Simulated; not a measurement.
# F3SrYb, PBE with spin-orbit coupling: a self-consistent calculation at fixed positions

Program: an electronic-structure code (development build), plane waves with its own PAW datasets. The cell is a known structure type with other elements put in, at an estimated volume. It was generated, and needn't be a real material.

## Input

Lengths are in Å, energies in eV and positions fractional. Keys for the starting density, mixing and convergence are left out.

```yaml
crystal:
  lattice:
    - [4.378431, 0.0, 0.0]
    - [0.0, 4.378431, 0.0]
    - [0.0, 0.0, 4.378431]
  atoms:
    - { symbol: F, position: [0.5, 0.0, 0.0] }
    - { symbol: F, position: [0.0, 0.5, 0.0] }
    - { symbol: F, position: [0.0, 0.0, 0.5] }
    - { symbol: Sr, position: [0.5, 0.5, 0.5] }
    - { symbol: Yb, position: [0.0, 0.0, 0.0] }
kpoints:
  mp_grid: { grid: [4, 4, 4], shift: [0.5, 0.5, 0.5] }
magnetization:
  noncollinear: true
  spin_orbit: true
scf:
  occupations: { method: cold, width: 0.0253 }
hamiltonian:
  pseudopotentials: { kind: paw_fr }
  xc: pbe
basis:
  ecutwfc: 420
```

## Result

- Free energy: -19786.9191 eV per cell, -3957.3838 eV per atom (its zero depends on the PAW datasets)
- Energy extrapolated to zero smearing: -19786.9200 eV per cell
- Valence electrons: 55
- k-points at the start of the run: 4
- Spin: spinor wavefunctions, with every site's spin moment under 0.01 μB

Electrons near each atom are the smooth valence density's integral over a sphere (radii in Å: F 0.96, Sr 1.40, Yb 1.40). The spheres may overlap, only waves up to 11 Å⁻¹ are summed, and the values aren't ionic charges.

| Atom | Electrons |
|---|---|
| F 1 | 6.74 |
| F 2 | 6.74 |
| F 3 | 6.74 |
| Sr 4 | 7.97 |
| Yb 5 | 22.45 |

Long-wave Fourier components of the smooth valence density, as its integral over the cell times exp(-iG·r), in electrons:

| h k l | d, Å | Re | Im |
|---|---|---|---|
| 0 0 1 | 4.378 | 19.4 | 0.00 |
| 0 1 0 | 4.378 | 19.4 | 0.00 |
| 1 0 0 | 4.378 | 19.4 | 0.00 |
| 0 1 1 | 3.096 | 16.0 | 0.00 |
| 0 1 -1 | 3.096 | 16.0 | 0.00 |
| 1 0 1 | 3.096 | 16.0 | 0.00 |
| 1 0 -1 | 3.096 | 16.0 | 0.00 |
| 1 1 0 | 3.096 | 16.0 | 0.00 |
| 1 -1 0 | 3.096 | 16.0 | 0.00 |
| 1 1 1 | 2.528 | -3.66 | 0.00 |
| 1 1 -1 | 2.528 | -3.66 | 0.00 |
| 1 -1 1 | 2.528 | -3.66 | 0.00 |
| 1 -1 -1 | 2.528 | -3.66 | 0.00 |
| 0 0 2 | 2.189 | 29.2 | 0.00 |

This state isn't known to be the ground state.
